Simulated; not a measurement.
# Cu2O4H4N3Y3, revPBE +U: a self-consistent calculation at fixed positions

Program: an electronic-structure code (development build), plane waves with its own PAW datasets. The cell is a stack of two films. It was generated, and needn't be a real material.

## Input

Lengths are in Å, energies in eV and positions fractional. Keys for the starting density, mixing and convergence are left out.

```yaml
crystal:
  lattice:
    - [3.236658, -0.0276, 0.010457]
    - [1.582606, 3.880898, 0.057199]
    - [0.043097, 0.16549, 12.855238]
  atoms:
    - { symbol: Cu, position: [0.214171, 0.817429, 0.374395], spin: 3.0 }
    - { symbol: Cu, position: [0.851237, 0.545608, 0.140568], spin: 3.0 }
    - { symbol: O, position: [0.590703, 0.070507, 0.374055], spin: 0.6 }
    - { symbol: O, position: [0.478938, 0.300955, 0.139157], spin: 0.6 }
    - { symbol: O, position: [0.833478, 0.585032, 0.400021], spin: 0.6 }
    - { symbol: O, position: [0.233603, 0.783306, 0.16552], spin: 0.6 }
    - { symbol: H, position: [0.542995, 0.164482, 0.299328], spin: 0.6 }
    - { symbol: H, position: [0.526927, 0.196485, 0.066461], spin: 0.6 }
    - { symbol: H, position: [0.931106, 0.386677, 0.402033], spin: 0.6 }
    - { symbol: H, position: [0.135371, 0.986528, 0.16673], spin: 0.6 }
    - { symbol: "N", position: [0.273969, 0.677896, 0.602094], spin: 0.6 }
    - { symbol: "N", position: [0.604902, 0.010407, 0.770122], spin: 0.6 }
    - { symbol: "N", position: [0.942657, 0.349381, 0.938167], spin: 0.6 }
    - { symbol: "Y", position: [0.602168, 0.013127, 0.521404], spin: 0.6 }
    - { symbol: "Y", position: [0.939805, 0.347591, 0.686867], spin: 0.6 }
    - { symbol: "Y", position: [0.275752, 0.679475, 0.852124], spin: 0.6 }
kpoints:
  mp_grid: { grid: [6, 5, 2], shift: [0.5, 0.5, 0.0] }
magnetization:
  spin_polarized: true
scf:
  occupations: { method: gaussian, width: 0.0248 }
  lower_state_search: "off"
hamiltonian:
  pseudopotentials: { kind: paw }
  xc: revpbe
  hubbard:
    projectors: all-electron-ortho-atomic
    sites: [{ species: Cu, l: d, u_eff: 2.51 }]
basis:
  ecutwfc: 420
```

## Result

- Free energy: -28302.7083 eV per cell, -1768.9193 eV per atom (its zero depends on the PAW datasets)
- Valence electrons: 114
- Spin: collinear
- Total spin moment of the cell: about 1.9 μB

Electrons near each atom are the smooth valence density's integral over a sphere (radii in Å: Cu 1.40, O 0.95, H 0.66, N 1.02, Y 1.40). The spheres may overlap, only waves up to 11 Å⁻¹ are summed, and the values aren't ionic charges. The spin moments are the program's own, from other spheres that don't overlap.

| Atom | Electrons | Spin moment, μB |
|---|---|---|
| Cu 1 | 19.76 | 0.15 |
| Cu 2 | 19.44 | 0.51 |
| O 3 | 6.07 | 0.02 |
| O 4 | 5.87 | 0.10 |
| O 5 | 6.19 | 0.01 |
| O 6 | 6.09 | 0.04 |
| H 7 | 0.92 | 0.00 |
| H 8 | 0.91 | 0.00 |
| H 9 | 1.78 | 0.00 |
| H 10 | 1.68 | 0.00 |
| N 11 | 4.84 | 0.02 |
| N 12 | 4.83 | 0.11 |
| N 13 | 4.54 | 0.68 |
| Y 14 | 9.62 | -0.01 |
| Y 15 | 9.28 | -0.03 |
| Y 16 | 9.12 | 0.00 |

Long-wave Fourier components of the smooth valence density, as its integral over the cell times exp(-iG·r), in electrons:

| h k l | d, Å | Re | Im |
|---|---|---|---|
| 0 0 1 | 12.852 | -10.0 | -18.5 |
| 0 0 2 | 6.426 | -5.97 | 0.56 |
| 0 0 3 | 4.284 | -12.1 | -24.9 |
| 0 1 0 | 3.893 | -8.41 | 18.4 |
| 0 1 1 | 3.753 | -7.48 | -5.13 |
| 0 1 -1 | 3.699 | -33.2 | -11.6 |
| 0 1 2 | 3.369 | -9.51 | 18.7 |
| 0 1 -2 | 3.292 | 16.7 | -21.1 |
| 0 0 4 | 3.213 | -44.5 | 13.1 |
| 1 0 0 | 3.007 | 5.98 | -1.40 |
| 1 1 0 | 2.970 | 1.33 | -6.11 |
| 1 0 -1 | 2.931 | 5.68 | 9.86 |
| 1 0 1 | 2.926 | 5.56 | 3.67 |
| 0 1 3 | 2.920 | 15.5 | -3.99 |

This state isn't known to be the ground state.
